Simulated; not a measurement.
# Zr2, PBE: a self-consistent calculation at fixed positions

Program: an electronic-structure code (development build), plane waves with its own PAW datasets. The system is an isolated atom, molecule or cluster in a periodic box.

## Input

Lengths are in Å, energies in eV and positions fractional. Keys for the starting density, mixing and convergence are left out.

```yaml
crystal:
  lattice:
    - [10.211976, 0.0, 0.0]
    - [0.0, 11.222029, 0.0]
    - [0.0, 0.0, 10.722725]
  atoms:
    - { symbol: Zr, position: [0.566670658, 0.379204081, 0.595985741], spin: 1.0 }
    - { symbol: Zr, position: [0.433329342, 0.620795919, 0.404014259], spin: 0.0 }
kpoints:
  mp_grid: { grid: [1, 1, 1], shift: [0.0, 0.0, 0.0] }
magnetization:
  spin_polarized: true
scf:
  occupations: { method: fermi_dirac }
hamiltonian:
  pseudopotentials: { kind: paw }
  xc: pbe
basis:
  ecutwfc: 420
total_charge: 1
```

## Result

- Free energy: -8353.5800 eV per cell, -4176.7900 eV per atom (its zero depends on the PAW datasets)
- Energy extrapolated to zero smearing: -8353.4331 eV per cell
- Valence electrons: 23
- k-points at the start of the run: 1
- Spin: collinear
- Total spin moment of the cell: about 5.0 μB

Electrons near each atom are the smooth valence density's integral over a sphere (radii in Å: Zr 1.40). The spheres may overlap, only waves up to 11 Å⁻¹ are summed, and the values aren't ionic charges. The spin moments are the program's own, from other spheres that don't overlap.

| Atom | Electrons | Spin moment, μB |
|---|---|---|
| Zr 1 | 9.75 | 1.89 |
| Zr 2 | 9.75 | 1.89 |

Long-wave Fourier components of the smooth valence density, as its integral over the cell times exp(-iG·r), in electrons:

| h k l | d, Å | Re | Im |
|---|---|---|---|
| 0 1 0 | 11.222 | -16.0 | 0.00 |
| 0 0 1 | 10.723 | -17.9 | 0.00 |
| 1 0 0 | 10.212 | -19.7 | 0.00 |
| 0 1 1 | 7.753 | 20.2 | 0.00 |
| 0 1 -1 | 7.753 | 4.75 | 0.00 |
| 1 1 0 | 7.553 | 19.2 | 0.00 |
| 1 -1 0 | 7.553 | 8.18 | 0.00 |
| 1 0 1 | 7.395 | 10.9 | 0.00 |
| 1 0 -1 | 7.395 | 19.9 | 0.00 |
| 1 1 1 | 6.175 | -18.5 | 0.00 |
| 1 1 -1 | 6.175 | -11.5 | -0.01 |
| 1 -1 1 | 6.175 | 3.38 | 0.00 |
| 1 -1 -1 | 6.175 | -16.2 | -0.01 |
| 0 2 0 | 5.611 | 1.43 | 0.00 |

This state isn't known to be the ground state.
